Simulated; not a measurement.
# CsRu2Ge2, PBE: a self-consistent calculation at fixed positions

Program: an electronic-structure code (development build), plane waves with its own PAW datasets. The cell is a known structure type with other elements put in, then strained and with its atoms displaced. It was generated, and needn't be a real material.

## Input

Lengths are in Å, energies in eV and positions fractional. Keys for the starting density, mixing and convergence are left out.

```yaml
crystal:
  lattice:
    - [-0.000583, 4.638589, 0.002871]
    - [4.635884, -0.000583, 0.003717]
    - [2.313318, 2.315657, -5.403316]
  atoms:
    - { symbol: Cs, position: [0.996559, 0.962983, 0.008397] }
    - { symbol: Ru, position: [0.703781, 0.271299, 0.491249] }
    - { symbol: Ru, position: [0.130557, 0.73836, 0.58821] }
    - { symbol: Ge, position: [0.360671, 0.259611, 0.307547] }
    - { symbol: Ge, position: [0.629737, 0.588867, 0.786974] }
kpoints:
  mp_grid: { grid: [4, 4, 4], shift: [0.0, 0.5, 0.0] }
magnetization:
  spin_polarized: false
scf:
  occupations: { method: fermi_dirac }
  lower_state_search: "off"
hamiltonian:
  pseudopotentials: { kind: paw }
  xc: pbe
basis:
  ecutwfc: 420
```

## Result

- Free energy: -26014.8647 eV per cell, -5202.9729 eV per atom (its zero depends on the PAW datasets)
- Energy extrapolated to zero smearing: -26014.7893 eV per cell
- Valence electrons: 69
- k-points at the start of the run: 32
- Spin: not polarised

Electrons near each atom are the smooth valence density's integral over a sphere (radii in Å: Cs 1.40, Ru 1.40, Ge 1.40). The spheres may overlap, only waves up to 11 Å⁻¹ are summed, and the values aren't ionic charges.

| Atom | Electrons |
|---|---|
| Cs 1 | 6.73 |
| Ru 2 | 14.92 |
| Ru 3 | 15.21 |
| Ge 4 | 13.10 |
| Ge 5 | 13.14 |

Long-wave Fourier components of the smooth valence density, as its integral over the cell times exp(-iG·r), in electrons:

| h k l | d, Å | Re | Im |
|---|---|---|---|
| 0 0 1 | 5.407 | -20.5 | 6.54 |
| 1 0 0 | 4.265 | -5.10 | 2.46 |
| 0 1 0 | 4.263 | -7.96 | -4.07 |
| 1 0 1 | 4.261 | -8.61 | 4.54 |
| 0 1 1 | 4.258 | -18.3 | -1.07 |
| 1 -1 0 | 3.279 | 3.81 | -20.3 |
| 1 1 1 | 3.279 | 2.43 | -0.29 |
| 1 0 -1 | 2.848 | 9.95 | -1.60 |
| 0 1 -1 | 2.848 | 21.5 | 14.0 |
| 1 0 2 | 2.844 | 7.78 | -8.01 |
| 0 1 2 | 2.843 | 21.8 | -5.53 |
| 1 1 0 | 2.806 | 12.6 | 6.04 |
| 1 -1 1 | 2.804 | 16.1 | 7.88 |
| 1 -1 -1 | 2.804 | 16.1 | 11.1 |

This state isn't known to be the ground state.
